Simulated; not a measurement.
# Sb24Ir8, PBE: a self-consistent calculation at fixed positions

Program: an electronic-structure code (development build), plane waves with its own PAW datasets. The cell is a slab in vacuum. It was generated, and needn't be a real material.

## Input

Lengths are in Å, energies in eV and positions fractional. Keys for the starting density, mixing and convergence are left out.

```yaml
crystal:
  lattice:
    - [8.301102, 0.0, 0.0]
    - [-2.719317, -7.591067, 0.0]
    - [0.0, 0.0, 29.56239789]
  atoms:
    - { symbol: Sb, position: [0.93979, 0.301888, 0.37326582] }
    - { symbol: Sb, position: [0.479768, 0.826441, 0.58969641] }
    - { symbol: Sb, position: [0.836742, 0.478454, 0.43978883] }
    - { symbol: Sb, position: [0.28355, 0.941864, 0.66231515] }
    - { symbol: Sb, position: [0.451473, 0.137148, 0.43681359] }
    - { symbol: Sb, position: [0.963476, 0.630927, 0.66934617] }
    - { symbol: Sb, position: [0.674977, 0.991144, 0.37407287] }
    - { symbol: Sb, position: [0.152324, 0.533636, 0.59753236] }
    - { symbol: Sb, position: [0.380221, 0.239119, 0.32721236] }
    - { symbol: Sb, position: [0.934984, 0.740843, 0.55534125] }
    - { symbol: Sb, position: [0.713009, 0.538291, 0.33287445] }
    - { symbol: Sb, position: [0.22021, 0.072282, 0.55209747] }
    - { symbol: Sb, position: [0.062693, 0.218156, 0.48160299] }
    - { symbol: Sb, position: [0.525548, 0.701653, 0.71247258] }
    - { symbol: Sb, position: [0.733731, 0.881484, 0.48642969] }
    - { symbol: Sb, position: [0.241053, 0.426996, 0.71137219] }
    - { symbol: Sb, position: [0.060894, 0.865959, 0.40087197] }
    - { symbol: Sb, position: [0.588144, 0.393309, 0.63997217] }
    - { symbol: Sb, position: [0.214167, 0.748551, 0.48166605] }
    - { symbol: Sb, position: [0.728585, 0.253912, 0.70833814] }
    - { symbol: Sb, position: [0.386711, 0.575989, 0.40502058] }
    - { symbol: Sb, position: [0.861144, 0.09381, 0.63099261] }
    - { symbol: Sb, position: [0.219576, 0.722675, 0.33284965] }
    - { symbol: Sb, position: [0.764101, 0.235028, 0.55828956] }
    - { symbol: Ir, position: [0.21927, 0.228208, 0.40505317] }
    - { symbol: Ir, position: [0.743648, 0.728488, 0.63192295] }
    - { symbol: Ir, position: [0.722641, 0.765021, 0.41301879] }
    - { symbol: Ir, position: [0.199892, 0.234509, 0.63613533] }
    - { symbol: Ir, position: [0.925466, 0.452761, 0.28752742] }
    - { symbol: Ir, position: [0.46236, 0.962917, 0.5168481] }
    - { symbol: Ir, position: [0.46405, 0.974647, 0.28810348] }
    - { symbol: Ir, position: [0.959853, 0.487267, 0.5087592] }
kpoints:
  mp_grid: { grid: [3, 3, 1], shift: [0.0, 0.0, 0.0] }
magnetization:
  spin_polarized: false
scf:
  occupations: { method: fermi_dirac }
  lower_state_search: "off"
hamiltonian:
  pseudopotentials: { kind: paw }
  xc: pbe
efield:
  axis: 3
  dipole_correction: true
  amplitude: -0.154
basis:
  ecutwfc: 420
```

## Result

- Free energy: -251100.6497 eV per cell, -7846.8953 eV per atom (its zero depends on the PAW datasets)
- Energy extrapolated to zero smearing: -251100.3904 eV per cell
- Valence electrons: 496
- k-points at the start of the run: 5
- Spin: not polarised

Electrons near each atom are the smooth valence density's integral over a sphere (radii in Å: Sb 1.40, Ir 1.40). The spheres may overlap, only waves up to 11 Å⁻¹ are summed, and the values aren't ionic charges.

| Atom | Electrons |
|---|---|
| Sb 1 | 13.17 |
| Sb 2 | 13.18 |
| Sb 3 | 13.41 |
| Sb 4 | 12.97 |
| Sb 5 | 13.13 |
| Sb 6 | 13.16 |
| Sb 7 | 13.31 |
| Sb 8 | 13.06 |
| Sb 9 | 13.02 |
| Sb 10 | 13.19 |
| Sb 11 | 13.07 |
| Sb 12 | 13.09 |
| Sb 13 | 13.14 |
| Sb 14 | 13.02 |
| Sb 15 | 13.27 |
| Sb 16 | 13.08 |
| Sb 17 | 13.13 |
| Sb 18 | 13.08 |
| Sb 19 | 13.28 |
| Sb 20 | 12.99 |
| Sb 21 | 13.07 |
| Sb 22 | 13.14 |
| Sb 23 | 13.00 |
| Sb 24 | 13.15 |
| Ir 25 | 16.18 |
| Ir 26 | 16.04 |
| Ir 27 | 16.39 |
| Ir 28 | 15.87 |
| Ir 29 | 15.71 |
| Ir 30 | 16.22 |
| Ir 31 | 15.64 |
| Ir 32 | 16.44 |

Long-wave Fourier components of the smooth valence density, as the integral over the cell of the density times exp(-iG·r), in electrons:

| h k l | d, Å | Re | Im |
|---|---|---|---|
| 0 0 1 | 29.562 | -344 | 6.80 |
| 0 0 2 | 14.781 | 51.5 | 0.52 |
| 0 0 3 | 9.854 | 103 | -16.2 |
| 1 0 0 | 7.815 | 13.3 | 3.14 |
| 0 1 0 | 7.591 | -4.09 | 6.08 |
| 1 0 1 | 7.555 | -23.9 | 0.35 |
| 1 0 -1 | 7.555 | -21.6 | -4.63 |
| 0 0 4 | 7.391 | -60.4 | 24.1 |
| 0 1 1 | 7.353 | -16.1 | -17.0 |
| 0 1 -1 | 7.353 | -8.85 | -2.02 |
| 1 0 2 | 6.909 | 35.4 | -8.34 |
| 1 0 -2 | 6.909 | 31.6 | 8.80 |
| 0 1 2 | 6.753 | 42.4 | 12.4 |
| 0 1 -2 | 6.753 | 31.6 | 15.3 |

This state isn't known to be the ground state.
